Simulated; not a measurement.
# F5BaPb, PBE with spin-orbit coupling: a self-consistent calculation at fixed positions

Program: an electronic-structure code (development build), plane waves with its own PAW datasets. The cell is a crystal's, with a point defect. It was generated, and needn't be a real material.

## Input

Lengths are in Å, energies in eV and positions fractional. Keys for the starting density, mixing and convergence are left out.

```yaml
crystal:
  lattice:
    - [4.963398, 0.012371, -0.030193]
    - [-0.577982, 4.886337, -0.02713]
    - [-0.621628, -0.691647, 4.860346]
  atoms:
    - { symbol: F, position: [0.851173, 0.271956, 0.253611] }
    - { symbol: F, position: [0.292942, 0.853028, 0.291383] }
    - { symbol: F, position: [0.758103, 0.756398, 0.140941] }
    - { symbol: F, position: [0.73629, 0.10834, 0.746379] }
    - { symbol: F, position: [0.120446, 0.703683, 0.727343] }
    - { symbol: Ba, position: [0.512558, 0.500414, 0.503049] }
    - { symbol: Pb, position: [0.010085, 0.015388, 0.01458] }
kpoints:
  mp_grid: { grid: [4, 4, 4], shift: [0.5, 0.5, 0.0] }
magnetization:
  noncollinear: true
  spin_orbit: true
scf:
  occupations: { method: fermi_dirac }
hamiltonian:
  pseudopotentials: { kind: paw_fr }
  xc: pbe
basis:
  ecutwfc: 420
```

## Result

- Free energy: -21943.2276 eV per cell, -3134.7468 eV per atom (its zero depends on the PAW datasets)
- Energy extrapolated to zero smearing: -21943.1690 eV per cell
- Valence electrons: 59
- k-points at the start of the run: 32
- Spin: spinor wavefunctions, with every site's spin moment under 0.01 μB

Electrons near each atom are the smooth valence density's integral over a sphere (radii in Å: F 0.96, Ba 1.40, Pb 1.40). The spheres may overlap, only waves up to 11 Å⁻¹ are summed, and the values aren't ionic charges.

| Atom | Electrons |
|---|---|
| F 1 | 6.79 |
| F 2 | 6.72 |
| F 3 | 6.80 |
| F 4 | 6.78 |
| F 5 | 6.70 |
| Ba 6 | 7.36 |
| Pb 7 | 12.80 |

Long-wave Fourier components of the smooth valence density, as its integral over the cell times exp(-iG·r), in electrons:

| h k l | d, Å | Re | Im |
|---|---|---|---|
| 1 0 0 | 4.875 | 10.8 | 7.18 |
| 0 0 1 | 4.852 | 5.38 | -5.73 |
| 0 1 0 | 4.835 | 10.6 | 6.39 |
| 1 0 -1 | 3.728 | 11.6 | 3.95 |
| 0 1 -1 | 3.708 | 11.6 | 1.88 |
| 1 -1 0 | 3.690 | -0.85 | 1.80 |
| 1 1 0 | 3.223 | 19.3 | 0.09 |
| 1 0 1 | 3.208 | 13.5 | 5.13 |
| 0 1 1 | 3.198 | 12.4 | 0.33 |
| 1 1 -1 | 2.967 | 16.1 | -2.39 |
| 1 -1 -1 | 2.938 | 10.2 | 4.78 |
| 1 -1 1 | 2.936 | 8.99 | -2.38 |
| 1 1 1 | 2.470 | -15.9 | 1.58 |
| 2 0 0 | 2.438 | -6.84 | 0.76 |

A later search on this cell and these settings reached a state 3.2 meV per atom lower, so the state above isn't the ground state.
